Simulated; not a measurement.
# Fe3O8ClPb4, LDA: a self-consistent calculation at fixed positions

Program: an electronic-structure code (development build), plane waves with its own PAW datasets. The cell is strained, with displaced atoms. It was generated, and needn't be a real material.

## Input

Lengths are in Å, energies in eV and positions fractional. Keys for the starting density, mixing and convergence are left out.

```yaml
crystal:
  lattice:
    - [3.922618, -0.015214, -0.022265]
    - [-0.015214, 3.936338, -0.012066]
    - [-0.08706, -0.04718, 15.5467]
  atoms:
    - { symbol: Fe, position: [0.987661, 0.995708, 0.495952], spin: 4.0 }
    - { symbol: O, position: [0.009021, 0.516049, 0.491295] }
    - { symbol: O, position: [0.476271, 0.018515, 0.500746] }
    - { symbol: Cl, position: [0.934754, 0.009593, 0.000801] }
    - { symbol: Pb, position: [0.483282, 0.505774, 0.118499] }
    - { symbol: Pb, position: [0.515233, 0.503785, 0.892771] }
    - { symbol: Pb, position: [0.447881, 0.511303, 0.369684] }
    - { symbol: Pb, position: [0.48903, 0.490686, 0.63658] }
    - { symbol: Fe, position: [0.932591, 0.025488, 0.239051], spin: -4.0 }
    - { symbol: Fe, position: [0.967219, 0.927504, 0.768892], spin: -4.0 }
    - { symbol: O, position: [0.969572, 0.004187, 0.364287] }
    - { symbol: O, position: [0.005458, 0.953545, 0.619899] }
    - { symbol: O, position: [0.946813, 0.539967, 0.208028] }
    - { symbol: O, position: [0.491989, 0.937865, 0.204122] }
    - { symbol: O, position: [0.991602, 0.565849, 0.801624] }
    - { symbol: O, position: [0.497543, 0.011038, 0.789098] }
kpoints:
  mp_grid: { grid: [5, 5, 2], shift: [0.0, 0.0, 0.0] }
magnetization:
  spin_polarized: true
scf:
  occupations: { method: fermi_dirac }
hamiltonian:
  pseudopotentials: { kind: paw }
  xc: lda
total_charge: 2
basis:
  ecutwfc: 420
```

## Result

- Free energy: -65168.7885 eV per cell, -4073.0493 eV per atom (its zero depends on the PAW datasets)
- Energy extrapolated to zero smearing: -65168.6967 eV per cell
- Valence electrons: 157
- k-points at the start of the run: 26
- Spin: collinear
- Total spin moment of the cell: about -4.2 μB

Electrons near each atom are the smooth valence density's integral over a sphere (radii in Å: Fe 1.40, O 0.95, Cl 1.28, Pb 1.40). The spheres may overlap, only waves up to 11 Å⁻¹ are summed, and the values aren't ionic charges. The spin moments are the program's own, from other spheres that don't overlap.

| Atom | Electrons | Spin moment, μB |
|---|---|---|
| Fe 1 | 16.16 | 2.70 |
| O 2 | 5.51 | 0.14 |
| O 3 | 5.50 | 0.14 |
| Cl 4 | 6.07 | -0.04 |
| Pb 5 | 11.92 | -0.01 |
| Pb 6 | 11.78 | -0.02 |
| Pb 7 | 11.68 | 0.01 |
| Pb 8 | 11.65 | 0.01 |
| Fe 9 | 15.82 | -3.09 |
| Fe 10 | 16.85 | -2.16 |
| O 11 | 5.51 | -0.20 |
| O 12 | 5.46 | -0.06 |
| O 13 | 5.56 | -0.14 |
| O 14 | 5.60 | -0.17 |
| O 15 | 5.84 | -0.20 |
| O 16 | 5.53 | -0.10 |

Long-wave Fourier components of the smooth valence density, as its integral over the cell times exp(-iG·r), in electrons:

| h k l | d, Å | Re | Im |
|---|---|---|---|
| 0 0 1 | 15.546 | -17.1 | -1.65 |
| 0 0 2 | 7.773 | -15.2 | 2.64 |
| 0 0 3 | 5.182 | -28.7 | 0.26 |
| 0 1 0 | 3.936 | 14.2 | 10.5 |
| 1 0 0 | 3.922 | 14.0 | 8.30 |
| 0 0 4 | 3.886 | 13.9 | 1.65 |
| 0 1 -1 | 3.821 | -8.28 | 1.30 |
| 1 0 -1 | 3.813 | -16.5 | 4.93 |
| 0 1 1 | 3.810 | -20.6 | 0.15 |
| 1 0 1 | 3.793 | -13.0 | 4.69 |
| 0 1 -2 | 3.520 | -7.22 | -7.78 |
| 1 0 -2 | 3.518 | -7.15 | -10.7 |
| 0 1 2 | 3.503 | -8.26 | -6.21 |
| 1 0 2 | 3.486 | -7.13 | -2.99 |

This state isn't known to be the ground state.
